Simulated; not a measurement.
# Se4Au4, PBE: a self-consistent calculation at fixed positions

Program: an electronic-structure code (development build), plane waves with its own PAW datasets. The cell is strained, with displaced atoms. It was generated, and needn't be a real material.

## Input

Lengths are in Å, energies in eV and positions fractional. Keys for the starting density, mixing and convergence are left out.

```yaml
crystal:
  lattice:
    - [-0.117227, 3.576478, -0.024573]
    - [5.930641, -1.98206, 0.134822]
    - [1.681586, -0.006264, -8.341867]
  atoms:
    - { symbol: Se, position: [0.31509, 0.652419, 0.309101] }
    - { symbol: Se, position: [0.672352, 0.327102, 0.693995] }
    - { symbol: Se, position: [0.371011, 0.773845, 0.720246] }
    - { symbol: Se, position: [0.602741, 0.213013, 0.269268] }
    - { symbol: Au, position: [0.352758, 0.706889, 0.016016] }
    - { symbol: Au, position: [0.64972, 0.285811, 0.981734] }
    - { symbol: Au, position: [0.030691, 0.061062, 0.706114] }
    - { symbol: Au, position: [0.970275, 0.93877, 0.299649] }
kpoints:
  mp_grid: { grid: [5, 3, 2], shift: [0.5, 0.5, 0.0] }
magnetization:
  spin_polarized: false
scf:
  occupations: { method: fermi_dirac }
  lower_state_search: "off"
hamiltonian:
  pseudopotentials: { kind: paw }
  xc: pbe
basis:
  ecutwfc: 420
```

## Result

- Free energy: -74473.2701 eV per cell, -9309.1588 eV per atom (its zero depends on the PAW datasets)
- Energy extrapolated to zero smearing: -74473.2559 eV per cell
- Valence electrons: 140
- k-points at the start of the run: 16
- Spin: not polarised

Electrons near each atom are the smooth valence density's integral over a sphere (radii in Å: Se 1.40, Au 1.40). The spheres may overlap, only waves up to 11 Å⁻¹ are summed, and the values aren't ionic charges.

| Atom | Electrons |
|---|---|
| Se 1 | 15.21 |
| Se 2 | 15.36 |
| Se 3 | 15.19 |
| Se 4 | 15.34 |
| Au 5 | 17.86 |
| Au 6 | 17.92 |
| Au 7 | 18.18 |
| Au 8 | 18.15 |

Long-wave Fourier components of the smooth valence density, as the integral over the cell of the density times exp(-iG·r), in electrons:

| h k l | d, Å | Re | Im |
|---|---|---|---|
| 0 0 1 | 8.375 | 9.77 | 0.38 |
| 0 1 0 | 5.771 | 13.0 | -0.89 |
| 0 1 1 | 5.203 | -2.01 | -0.74 |
| 0 1 -1 | 4.401 | -20.5 | -1.49 |
| 0 0 2 | 4.187 | -39.1 | 0.05 |
| 0 1 2 | 3.717 | -29.0 | 1.02 |
| 1 -1 0 | 3.477 | -22.5 | -0.05 |
| 1 0 0 | 3.348 | -17.4 | -1.77 |
| 1 -1 -1 | 3.261 | -17.4 | 0.98 |
| 1 0 1 | 3.178 | -17.5 | 1.58 |
| 1 -1 1 | 3.164 | -13.6 | -0.98 |
| 0 1 -2 | 3.135 | -14.0 | 1.46 |
| 1 0 -1 | 3.045 | -13.1 | 0.49 |
| 0 2 1 | 2.890 | -29.5 | -3.55 |

This state isn't known to be the ground state.
